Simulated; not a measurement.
# TeO6Ba2Ca, a composed functional: a self-consistent calculation at fixed positions

Program: an electronic-structure code (development build), plane waves with its own PAW datasets. The cell is a known structure type with other elements put in, then strained and with its atoms displaced. It was generated, and needn't be a real material.

## Input

Lengths are in Å, energies in eV and positions fractional. Keys for the starting density, mixing and convergence are left out.

```yaml
crystal:
  lattice:
    - [0.235276, 4.403045, 4.153218]
    - [4.6553, 0.036836, 4.351658]
    - [4.648842, 4.595027, 0.043294]
  atoms:
    - { symbol: Te, position: [0.993735, 0.006381, 0.997187] }
    - { symbol: O, position: [0.78407, 0.236334, 0.215769] }
    - { symbol: O, position: [0.227639, 0.760304, 0.234806] }
    - { symbol: O, position: [0.225571, 0.769346, 0.769717] }
    - { symbol: O, position: [0.765228, 0.24592, 0.752576] }
    - { symbol: O, position: [0.239543, 0.225296, 0.766403] }
    - { symbol: O, position: [0.762273, 0.766736, 0.233297] }
    - { symbol: Ba, position: [0.257019, 0.240539, 0.251907] }
    - { symbol: Ba, position: [0.745997, 0.75257, 0.75562] }
    - { symbol: Ca, position: [0.488119, 0.510021, 0.505088] }
kpoints:
  mp_grid: { grid: [4, 4, 4], shift: [0.0, 0.0, 0.0] }
magnetization:
  spin_polarized: false
scf:
  occupations: { method: tetrahedron }
  lower_state_search: "off"
hamiltonian:
  pseudopotentials: { kind: paw }
  xc: { exchange: slater, correlation: lyp }
basis:
  ecutwfc: 420
```

## Result

- Free energy: -23233.8286 eV per cell, -2323.3829 eV per atom (its zero depends on the PAW datasets)
- Valence electrons: 82
- k-points at the start of the run: 36
- Spin: not polarised

Electrons near each atom are the smooth valence density's integral over a sphere (radii in Å: Te 1.40, O 0.95, Ba 1.40, Ca 1.40). The spheres may overlap, only waves up to 11 Å⁻¹ are summed, and the values aren't ionic charges.

| Atom | Electrons |
|---|---|
| Te 1 | 14.51 |
| O 2 | 5.54 |
| O 3 | 5.53 |
| O 4 | 5.53 |
| O 5 | 5.52 |
| O 6 | 5.61 |
| O 7 | 5.59 |
| Ba 8 | 7.27 |
| Ba 9 | 7.27 |
| Ca 10 | 8.62 |

Long-wave Fourier components of the smooth valence density, as its integral over the cell times exp(-iG·r), in electrons:

| h k l | d, Å | Re | Im |
|---|---|---|---|
| 1 1 1 | 5.203 | 8.17 | 0.45 |
| 0 1 0 | 5.162 | 8.43 | 0.02 |
| 0 0 1 | 5.136 | 8.62 | 0.58 |
| 1 0 0 | 4.852 | 8.34 | -0.14 |
| 0 1 1 | 4.524 | 18.6 | -0.73 |
| 1 0 1 | 4.474 | 18.4 | 0.83 |
| 1 1 0 | 4.224 | 18.3 | -0.74 |
| 1 1 2 | 3.268 | 14.5 | -1.23 |
| 1 2 1 | 3.179 | 13.9 | -0.66 |
| 0 1 -1 | 3.131 | 13.5 | -0.65 |
| 1 -1 0 | 3.101 | 13.5 | 0.77 |
| 2 1 1 | 3.015 | 13.0 | -0.31 |
| 1 0 -1 | 3.004 | 13.2 | 1.45 |
| 1 2 2 | 2.783 | 2.89 | 0.60 |

This state isn't known to be the ground state.
